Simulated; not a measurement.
# ScSCr4As2, PBE: a self-consistent calculation at fixed positions

Program: an electronic-structure code (development build), plane waves with its own PAW datasets. The cell is a stack of two films. It was generated, and needn't be a real material.

## Input

Lengths are in Å, energies in eV and positions fractional. Keys for the starting density, mixing and convergence are left out.

```yaml
crystal:
  lattice:
    - [3.727044, -0.016884, -0.080376]
    - [0.923813, 3.381571, -0.120572]
    - [-0.229336, -0.306948, 9.591834]
  atoms:
    - { symbol: Sc, position: [0.172049, 0.78722, 0.074725] }
    - { symbol: S, position: [0.853267, 0.346186, 0.207952] }
    - { symbol: Cr, position: [0.129713, 0.219408, 0.865027] }
    - { symbol: Cr, position: [0.643603, 0.686243, 0.871924] }
    - { symbol: Cr, position: [0.541845, 0.17166, 0.684992] }
    - { symbol: Cr, position: [0.095881, 0.711399, 0.426903] }
    - { symbol: As, position: [0.653443, 0.200668, 0.397253] }
    - { symbol: As, position: [0.130722, 0.735635, 0.712575] }
kpoints:
  mp_grid: { grid: [5, 5, 2], shift: [0.5, 0.0, 0.0] }
magnetization:
  spin_polarized: false
scf:
  occupations: { method: fermi_dirac }
  lower_state_search: "off"
hamiltonian:
  pseudopotentials: { kind: paw }
  xc: pbe
basis:
  ecutwfc: 420
```

## Result

- Free energy: -26256.6191 eV per cell, -3282.0774 eV per atom (its zero depends on the PAW datasets)
- Energy extrapolated to zero smearing: -26256.4395 eV per cell
- Valence electrons: 103
- k-points at the start of the run: 26
- Spin: not polarised

Electrons near each atom are the smooth valence density's integral over a sphere (radii in Å: Sc 1.40, S 1.32, Cr 1.40, As 1.40). The spheres may overlap, only waves up to 11 Å⁻¹ are summed, and the values aren't ionic charges.

| Atom | Electrons |
|---|---|
| Sc 1 | 9.88 |
| S 2 | 5.64 |
| Cr 3 | 14.48 |
| Cr 4 | 14.19 |
| Cr 5 | 13.99 |
| Cr 6 | 13.64 |
| As 7 | 14.75 |
| As 8 | 15.10 |

Long-wave Fourier components of the smooth valence density, as its integral over the cell times exp(-iG·r), in electrons:

| h k l | d, Å | Re | Im |
|---|---|---|---|
| 0 0 1 | 9.571 | -3.30 | 21.4 |
| 0 0 2 | 4.786 | -9.22 | 21.6 |
| 1 0 0 | 3.599 | 5.98 | -5.36 |
| 1 0 -1 | 3.400 | -4.31 | -0.91 |
| 0 1 0 | 3.381 | 2.51 | 4.92 |
| 1 0 1 | 3.338 | 10.7 | -9.78 |
| 0 1 -1 | 3.252 | 0.15 | 3.49 |
| 0 0 3 | 3.190 | 1.38 | -23.3 |
| 0 1 1 | 3.127 | -5.02 | 7.29 |
| 1 0 -2 | 2.915 | 12.2 | -1.92 |
| 1 1 0 | 2.858 | 10.4 | 16.3 |
| 0 1 -2 | 2.845 | -5.45 | 9.51 |
| 1 0 2 | 2.839 | -5.94 | 1.04 |
| 1 1 -1 | 2.796 | -12.4 | -17.3 |

This state isn't known to be the ground state.
